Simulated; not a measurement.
# Tl2Sc6, LDA: a self-consistent calculation at fixed positions

Program: an electronic-structure code (development build), plane waves with its own PAW datasets. The cell is a known structure type with other elements put in, then strained and with its atoms displaced. It was generated, and needn't be a real material.

## Input

Lengths are in Å, energies in eV and positions fractional. Keys for the starting density, mixing and convergence are left out.

```yaml
crystal:
  lattice:
    - [5.642425, -0.044634, 0.001029]
    - [-0.044634, 5.82331, 0.004277]
    - [0.001029, 0.004277, 5.843203]
  atoms:
    - { symbol: Tl, position: [0.001152, 0.009273, 0.007345] }
    - { symbol: Tl, position: [0.492958, 0.489095, 0.497149] }
    - { symbol: Sc, position: [0.233107, 0.99418, 0.509691] }
    - { symbol: Sc, position: [0.502684, 0.767359, 0.024841] }
    - { symbol: Sc, position: [0.765327, 0.005482, 0.514161] }
    - { symbol: Sc, position: [0.477842, 0.239347, 0.021977] }
    - { symbol: Sc, position: [0.007721, 0.492974, 0.76821] }
    - { symbol: Sc, position: [0.982166, 0.512286, 0.280336] }
kpoints:
  mp_grid: { grid: [3, 3, 3], shift: [0.5, 0.0, 0.5] }
magnetization:
  spin_polarized: false
scf:
  occupations: { method: fermi_dirac, width: 0.0789 }
  lower_state_search: "off"
hamiltonian:
  pseudopotentials: { kind: paw }
  xc: lda
basis:
  ecutwfc: 420
```

## Result

- Free energy: -34828.7505 eV per cell, -4353.5938 eV per atom (its zero depends on the PAW datasets)
- Energy extrapolated to zero smearing: -34828.6253 eV per cell
- Valence electrons: 92
- k-points at the start of the run: 14
- Spin: not polarised

Electrons near each atom are the smooth valence density's integral over a sphere (radii in Å: Tl 1.40, Sc 1.40). The spheres may overlap, only waves up to 11 Å⁻¹ are summed, and the values aren't ionic charges.

| Atom | Electrons |
|---|---|
| Tl 1 | 11.48 |
| Tl 2 | 11.45 |
| Sc 3 | 9.55 |
| Sc 4 | 9.49 |
| Sc 5 | 9.54 |
| Sc 6 | 9.51 |
| Sc 7 | 9.48 |
| Sc 8 | 9.50 |

Long-wave Fourier components of the smooth valence density, as its integral over the cell times exp(-iG·r), in electrons:

| h k l | d, Å | Re | Im |
|---|---|---|---|
| 0 0 1 | 5.843 | -0.89 | -1.93 |
| 0 1 0 | 5.823 | 1.68 | -1.09 |
| 1 0 0 | 5.642 | 1.88 | -1.09 |
| 0 1 1 | 4.128 | 5.47 | 0.48 |
| 0 1 -1 | 4.122 | 3.36 | -0.75 |
| 1 -1 0 | 4.084 | 3.47 | -0.53 |
| 1 0 1 | 4.059 | 1.32 | 1.48 |
| 1 0 -1 | 4.058 | -0.45 | -3.12 |
| 1 1 0 | 4.021 | 1.84 | 0.10 |
| 1 -1 -1 | 3.349 | 1.43 | 1.44 |
| 1 -1 1 | 3.346 | -2.50 | 0.34 |
| 1 1 1 | 3.314 | -4.14 | -1.47 |
| 1 1 -1 | 3.310 | -2.94 | -1.29 |
| 0 0 2 | 2.922 | 25.9 | -2.19 |

This state isn't known to be the ground state.
